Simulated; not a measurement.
# VO6Ba2Gd, PBE +U: a self-consistent calculation at fixed positions

Program: an electronic-structure code (development build), plane waves with its own PAW datasets. The cell is a known structure type with other elements put in, then strained and with its atoms displaced. It was generated, and needn't be a real material.

## Input

Lengths are in Å, energies in eV and positions fractional. Keys for the starting density, mixing and convergence are left out.

```yaml
crystal:
  lattice:
    - [0.018403, 6.0067, 0.023012]
    - [5.849537, 0.018403, 0.014571]
    - [2.923644, 2.996243, -4.269547]
  atoms:
    - { symbol: V, position: [0.525841, 0.477952, 0.999029] }
    - { symbol: O, position: [0.296594, 0.24632, 0.004192] }
    - { symbol: O, position: [0.230917, 0.699702, 0.002369] }
    - { symbol: O, position: [0.71752, 0.742671, 0.003001] }
    - { symbol: O, position: [0.759911, 0.294953, 0.99744] }
    - { symbol: Ba, position: [0.741844, 0.251283, 0.504669] }
    - { symbol: Ba, position: [0.236807, 0.74427, 0.51679] }
    - { symbol: O, position: [0.269834, 0.26893, 0.466784] }
    - { symbol: O, position: [0.739747, 0.7405, 0.541908] }
    - { symbol: Gd, position: [0.01295, 0.993296, 0.991553] }
kpoints:
  mp_grid: { grid: [4, 4, 4], shift: [0.0, 0.5, 0.5] }
magnetization:
  spin_polarized: true
scf:
  occupations: { method: fermi_dirac }
hamiltonian:
  pseudopotentials: { kind: paw }
  xc: pbe
  hubbard:
    projectors: atomic
    sites:
      - { species: Gd, l: f, u_eff: 2.14 }
      - { species: V, l: d, u_eff: 1.13 }
basis:
  ecutwfc: 420
```

## Result

- Free energy: -27560.2453 eV per cell, -2756.0245 eV per atom (its zero depends on the PAW datasets)
- Energy extrapolated to zero smearing: -27560.2448 eV per cell
- Valence electrons: 87
- k-points at the start of the run: 32
- Spin: collinear
- Total spin moment of the cell: about 7.0 μB

Electrons near each atom are the smooth valence density's integral over a sphere (radii in Å: V 1.40, O 0.95, Ba 1.40, Gd 1.40). The spheres may overlap, only waves up to 11 Å⁻¹ are summed, and the values aren't ionic charges. The spin moments are the program's own, from other spheres that don't overlap.

| Atom | Electrons | Spin moment, μB |
|---|---|---|
| V 1 | 13.25 | 0.03 |
| O 2 | 5.65 | -0.01 |
| O 3 | 5.65 | -0.01 |
| O 4 | 5.65 | -0.01 |
| O 5 | 5.72 | 0.00 |
| Ba 6 | 7.36 | 0.00 |
| Ba 7 | 7.37 | 0.00 |
| O 8 | 5.64 | -0.01 |
| O 9 | 5.63 | -0.01 |
| Gd 10 | 15.98 | 6.74 |

Long-wave Fourier components of the smooth valence density, as its integral over the cell times exp(-iG·r), in electrons:

| h k l | d, Å | Re | Im |
|---|---|---|---|
| 1 0 0 | 4.938 | 1.19 | 0.62 |
| 1 0 1 | 4.902 | 0.57 | 1.43 |
| 0 1 0 | 4.843 | -0.94 | -0.75 |
| 0 1 1 | 4.822 | -1.41 | 0.02 |
| 0 0 1 | 4.288 | 22.9 | 1.58 |
| 1 1 1 | 4.204 | 22.1 | -0.25 |
| 1 -1 0 | 4.178 | 21.9 | -6.06 |
| 1 1 0 | 3.015 | 16.2 | 0.98 |
| 2 0 1 | 3.003 | 17.1 | -3.69 |
| 1 -1 -1 | 2.995 | 15.8 | -4.32 |
| 1 -1 1 | 2.990 | 16.0 | -3.95 |
| 1 1 2 | 2.989 | 16.4 | 2.14 |
| 0 2 1 | 2.925 | 16.8 | 1.92 |
| 1 0 -1 | 2.589 | 3.17 | 0.05 |

This state isn't known to be the ground state.
